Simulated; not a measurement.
# Co2As2Se2, PBE +U: a self-consistent calculation at fixed positions

Program: an electronic-structure code (development build), plane waves with its own PAW datasets. The cell is a known structure type with other elements put in, then strained and with its atoms displaced. It was generated, and needn't be a real material.

## Input

Lengths are in Å, energies in eV and positions fractional. Keys for the starting density, mixing and convergence are left out.

```yaml
crystal:
  lattice:
    - [4.849977, 0.013603, 0.056764]
    - [0.016349, 5.592437, -0.077583]
    - [0.029148, -0.047274, 3.572284]
  atoms:
    - { symbol: Co, position: [0.258624, 0.001864, 0.301928], spin: -3.0 }
    - { symbol: Co, position: [0.75724, 0.504844, 0.716426], spin: 3.0 }
    - { symbol: As, position: [0.025183, 0.372379, 0.241224] }
    - { symbol: As, position: [0.93744, 0.868162, 0.71764] }
    - { symbol: Se, position: [0.456233, 0.617751, 0.284897] }
    - { symbol: Se, position: [0.532252, 0.110012, 0.753026] }
kpoints:
  mp_grid: { grid: [4, 3, 5], shift: [0.0, 0.0, 0.0] }
magnetization:
  spin_polarized: true
scf:
  occupations: { method: fermi_dirac }
hamiltonian:
  pseudopotentials: { kind: paw }
  xc: pbe
  hubbard:
    projectors: all-electron-ortho-atomic
    sites: [{ species: Co, l: d, u_eff: 3.57 }]
    double_counting: amf
basis:
  ecutwfc: 420
```

## Result

- Free energy: -30905.0415 eV per cell, -5150.8402 eV per atom (its zero depends on the PAW datasets)
- Energy extrapolated to zero smearing: -30905.0206 eV per cell
- Valence electrons: 96
- k-points at the start of the run: 31
- Spin: collinear
- Total spin moment of the cell: about -0.1 μB

Electrons near each atom are the smooth valence density's integral over a sphere (radii in Å: Co 1.39, As 1.40, Se 1.40). The spheres may overlap, only waves up to 11 Å⁻¹ are summed, and the values aren't ionic charges. The spin moments are the program's own, from other spheres that don't overlap.

| Atom | Electrons | Spin moment, μB |
|---|---|---|
| Co 1 | 17.22 | -0.15 |
| Co 2 | 17.32 | -0.04 |
| As 3 | 14.23 | 0.00 |
| As 4 | 14.32 | 0.02 |
| Se 5 | 15.27 | 0.00 |
| Se 6 | 15.33 | 0.01 |

Long-wave Fourier components of the smooth valence density, as its integral over the cell times exp(-iG·r), in electrons:

| h k l | d, Å | Re | Im |
|---|---|---|---|
| 0 1 0 | 5.591 | 0.19 | 1.05 |
| 1 0 0 | 4.849 | -2.29 | 1.88 |
| 1 1 0 | 3.674 | -3.89 | -19.7 |
| 1 -1 0 | 3.652 | -1.32 | -18.5 |
| 0 0 1 | 3.571 | -11.3 | 0.50 |
| 0 1 -1 | 3.047 | -0.36 | -9.23 |
| 0 1 1 | 2.973 | -2.13 | 1.84 |
| 1 0 1 | 2.903 | -33.2 | 1.21 |
| 1 0 -1 | 2.848 | 34.4 | 1.20 |
| 0 2 0 | 2.795 | 26.0 | -2.47 |
| 1 -1 1 | 2.596 | 21.2 | 5.24 |
| 1 1 -1 | 2.564 | 22.5 | 9.85 |
| 1 1 1 | 2.557 | -27.6 | 0.69 |
| 1 -1 -1 | 2.512 | -26.5 | 5.65 |

This state isn't known to be the ground state.
